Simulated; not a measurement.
# Ru2Bi4S8K2, a composed functional: a self-consistent calculation at fixed positions

Program: an electronic-structure code (development build), plane waves with its own PAW datasets. The cell is a known structure type with other elements put in, then strained and with its atoms displaced. It was generated, and needn't be a real material.

## Input

Lengths are in Å, energies in eV and positions fractional. Keys for the starting density, mixing and convergence are left out.

```yaml
crystal:
  lattice:
    - [4.072022, 0.054101, 0.113255]
    - [1.943521, -6.830246, 0.094443]
    - [-0.40099, 0.078317, -14.498329]
  atoms:
    - { symbol: Ru, position: [0.142056, 0.715647, 0.523198] }
    - { symbol: Ru, position: [0.865391, 0.288824, 0.015735] }
    - { symbol: Bi, position: [0.423389, 0.220099, 0.820459] }
    - { symbol: Bi, position: [0.664548, 0.766221, 0.324146] }
    - { symbol: S, position: [0.297327, 0.480738, 0.368288] }
    - { symbol: S, position: [0.766412, 0.521449, 0.871487] }
    - { symbol: S, position: [0.250819, 0.469332, 0.643288] }
    - { symbol: S, position: [0.730715, 0.532834, 0.142513] }
    - { symbol: Bi, position: [0.650473, 0.687525, 0.70798] }
    - { symbol: Bi, position: [0.341129, 0.302522, 0.213529] }
    - { symbol: S, position: [0.017104, 0.966834, 0.764904] }
    - { symbol: S, position: [0.024622, 0.029404, 0.278596] }
    - { symbol: K, position: [0.098359, 0.77572, 0.997867] }
    - { symbol: K, position: [0.918301, 0.244073, 0.493423] }
    - { symbol: S, position: [0.452912, 0.12275, 0.99404] }
    - { symbol: S, position: [0.560065, 0.862656, 0.491722] }
kpoints:
  mp_grid: { grid: [5, 3, 2], shift: [0.5, 0.0, 0.5] }
magnetization:
  spin_polarized: false
scf:
  occupations: { method: fermi_dirac }
  lower_state_search: "off"
hamiltonian:
  pseudopotentials: { kind: paw }
  xc: { exchange: { pbe: 0.14, rpbe: 0.86 }, correlation: pbe }
basis:
  ecutwfc: 420
```

## Result

- Free energy: -71737.0541 eV per cell, -4483.5659 eV per atom (its zero depends on the PAW datasets)
- Energy extrapolated to zero smearing: -71736.8642 eV per cell
- Valence electrons: 158
- k-points at the start of the run: 15
- Spin: not polarised

Electrons near each atom are the smooth valence density's integral over a sphere (radii in Å: Ru 1.40, Bi 1.40, S 1.32, K 1.40). The spheres may overlap, only waves up to 11 Å⁻¹ are summed, and the values aren't ionic charges.

| Atom | Electrons |
|---|---|
| Ru 1 | 15.11 |
| Ru 2 | 15.05 |
| Bi 3 | 12.64 |
| Bi 4 | 12.68 |
| S 5 | 5.34 |
| S 6 | 5.30 |
| S 7 | 5.38 |
| S 8 | 5.31 |
| Bi 9 | 12.69 |
| Bi 10 | 12.68 |
| S 11 | 5.27 |
| S 12 | 5.28 |
| K 13 | 7.85 |
| K 14 | 7.84 |
| S 15 | 5.47 |
| S 16 | 5.53 |

Long-wave Fourier components of the smooth valence density, as its integral over the cell times exp(-iG·r), in electrons:

| h k l | d, Å | Re | Im |
|---|---|---|---|
| 0 0 1 | 14.481 | -1.07 | 0.43 |
| 0 0 2 | 7.240 | 2.12 | 6.09 |
| 0 1 0 | 6.855 | -13.6 | 0.47 |
| 0 1 -1 | 6.225 | 6.36 | -33.8 |
| 0 1 1 | 6.167 | -4.14 | -33.3 |
| 0 1 -2 | 5.008 | -0.92 | -9.68 |
| 0 1 2 | 4.948 | 2.41 | 11.2 |
| 0 0 3 | 4.827 | 2.97 | 0.68 |
| 0 1 -3 | 3.969 | -2.57 | 15.4 |
| 1 0 0 | 3.928 | 0.00 | 2.10 |
| 0 1 3 | 3.925 | 2.28 | 13.5 |
| 1 1 0 | 3.870 | -5.16 | 0.61 |
| 1 0 -1 | 3.840 | 0.49 | 10.7 |
| 1 1 -1 | 3.792 | 0.54 | -8.29 |

This state isn't known to be the ground state.
